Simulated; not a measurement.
# HoIn3, PBE: a self-consistent calculation at fixed positions

Program: an electronic-structure code (development build), plane waves with its own PAW datasets. The cell is a known structure type with other elements put in, then strained and with its atoms displaced. It was generated, and needn't be a real material.

## Input

Lengths are in Å, energies in eV and positions fractional. Keys for the starting density, mixing and convergence are left out.

```yaml
crystal:
  lattice:
    - [-0.072282, 3.429936, 3.547382]
    - [3.456318, -0.020449, 3.495549]
    - [3.493946, 3.415731, -0.058077]
  atoms:
    - { symbol: Ho, position: [0.042096, 0.968466, 0.97396] }
    - { symbol: In, position: [0.485981, 0.427878, 0.581665] }
    - { symbol: In, position: [0.288916, 0.249822, 0.208608] }
    - { symbol: In, position: [0.781624, 0.721865, 0.749296] }
kpoints:
  mp_grid: { grid: [5, 5, 5], shift: [0.0, 0.0, 0.0] }
magnetization:
  spin_polarized: false
scf:
  occupations: { method: tetrahedron }
  lower_state_search: "off"
hamiltonian:
  pseudopotentials: { kind: paw }
  xc: pbe
basis:
  ecutwfc: 420
```

## Result

- Free energy: -28109.6929 eV per cell, -7027.4232 eV per atom (its zero depends on the PAW datasets)
- Valence electrons: 60
- k-points at the start of the run: 63
- Spin: not polarised

Electrons near each atom are the smooth valence density's integral over a sphere (radii in Å: Ho 1.40, In 1.40). The spheres may overlap, only waves up to 11 Å⁻¹ are summed, and the values aren't ionic charges.

| Atom | Electrons |
|---|---|
| Ho 1 | 19.20 |
| In 2 | 11.66 |
| In 3 | 11.72 |
| In 4 | 11.67 |

Long-wave Fourier components of the smooth valence density, as its integral over the cell times exp(-iG·r), in electrons:

| h k l | d, Å | Re | Im |
|---|---|---|---|
| 1 0 0 | 4.090 | 5.80 | -4.99 |
| 0 0 1 | 4.068 | 10.1 | 7.59 |
| 0 1 0 | 4.013 | 5.70 | -1.07 |
| 1 1 1 | 3.981 | 6.28 | 1.31 |
| 1 1 0 | 3.549 | 5.42 | 5.70 |
| 0 1 1 | 3.510 | 5.84 | 1.07 |
| 1 0 1 | 3.433 | 5.67 | -3.46 |
| 1 0 -1 | 2.535 | 28.0 | -5.74 |
| 0 1 -1 | 2.470 | 27.3 | 4.97 |
| 1 -1 0 | 2.467 | 28.0 | -11.2 |
| 2 1 1 | 2.465 | 29.7 | -3.95 |
| 1 2 1 | 2.458 | 28.8 | 7.32 |
| 1 1 2 | 2.442 | 28.6 | 1.73 |
| 2 1 0 | 2.151 | 6.85 | -6.91 |

This state isn't known to be the ground state.
